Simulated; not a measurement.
# Sr2RuF4, LDA with spin-orbit coupling: a self-consistent calculation at fixed positions

Program: an electronic-structure code (development build), plane waves with its own PAW datasets. The cell is a known structure type with other elements put in, at an estimated volume. It was generated, and needn't be a real material.

## Input

Lengths are in Å, energies in eV and positions fractional. Keys for the starting density, mixing and convergence are left out.

```yaml
crystal:
  lattice:
    - [0.0, 4.016364, 0.0]
    - [4.016364, 0.0, 0.0]
    - [2.008182, 2.008182, -6.601802]
  atoms:
    - { symbol: Sr, position: [0.3525, 0.3525, 0.295] }
    - { symbol: Sr, position: [0.6475, 0.6475, 0.705] }
    - { symbol: Ru, position: [0.0, 0.0, 0.0], spin: 2, spin_axis: [0.27943, 0.27943, -0.91861] }
    - { symbol: F, position: [0.5, 0.0, 0.0] }
    - { symbol: F, position: [0.0, 0.5, 0.0] }
    - { symbol: F, position: [0.1624, 0.1624, 0.6752] }
    - { symbol: F, position: [0.8376, 0.8376, 0.3248] }
kpoints:
  mp_grid: { grid: [5, 5, 3], shift: [0.0, 0.0, 0.5] }
magnetization:
  noncollinear: true
  spin_orbit: true
scf:
  occupations: { method: gaussian, width: 0.0636 }
hamiltonian:
  pseudopotentials: { kind: paw_fr }
  xc: lda
basis:
  ecutwfc: 420
```

## Result

- Free energy: -15827.0166 eV per cell, -2261.0024 eV per atom (its zero depends on the PAW datasets)
- Energy extrapolated to zero smearing: -15827.0131 eV per cell
- Valence electrons: 64
- k-points at the start of the run: 24
- Spin: spinor wavefunctions, with every site's spin moment under 0.01 μB

Electrons near each atom are the smooth valence density's integral over a sphere (radii in Å: Sr 1.40, Ru 1.40, F 0.96). The spheres may overlap, only waves up to 11 Å⁻¹ are summed, and the values aren't ionic charges.

| Atom | Electrons |
|---|---|
| Sr 1 | 8.02 |
| Sr 2 | 8.02 |
| Ru 3 | 15.67 |
| F 4 | 6.77 |
| F 5 | 6.77 |
| F 6 | 6.66 |
| F 7 | 6.66 |

Long-wave Fourier components of the smooth valence density, as its integral over the cell times exp(-iG·r), in electrons:

| h k l | d, Å | Re | Im |
|---|---|---|---|
| 0 0 1 | 6.602 | 17.0 | 0.00 |
| 0 1 0 | 3.842 | 10.9 | 0.00 |
| 0 1 1 | 3.842 | 10.9 | 0.00 |
| 1 0 0 | 3.842 | 10.9 | 0.00 |
| 1 0 1 | 3.842 | 10.9 | 0.00 |
| 0 0 2 | 3.301 | 6.52 | 0.00 |
| 0 1 2 | 2.967 | 7.38 | 0.00 |
| 0 1 -1 | 2.967 | 7.38 | 0.00 |
| 1 0 2 | 2.967 | 7.38 | 0.00 |
| 1 0 -1 | 2.967 | 7.38 | 0.00 |
| 1 1 1 | 2.840 | 17.9 | 0.00 |
| 1 -1 0 | 2.840 | 17.9 | 0.00 |
| 1 1 0 | 2.609 | -8.17 | 0.00 |
| 1 1 2 | 2.609 | -8.17 | 0.00 |

This state isn't known to be the ground state.
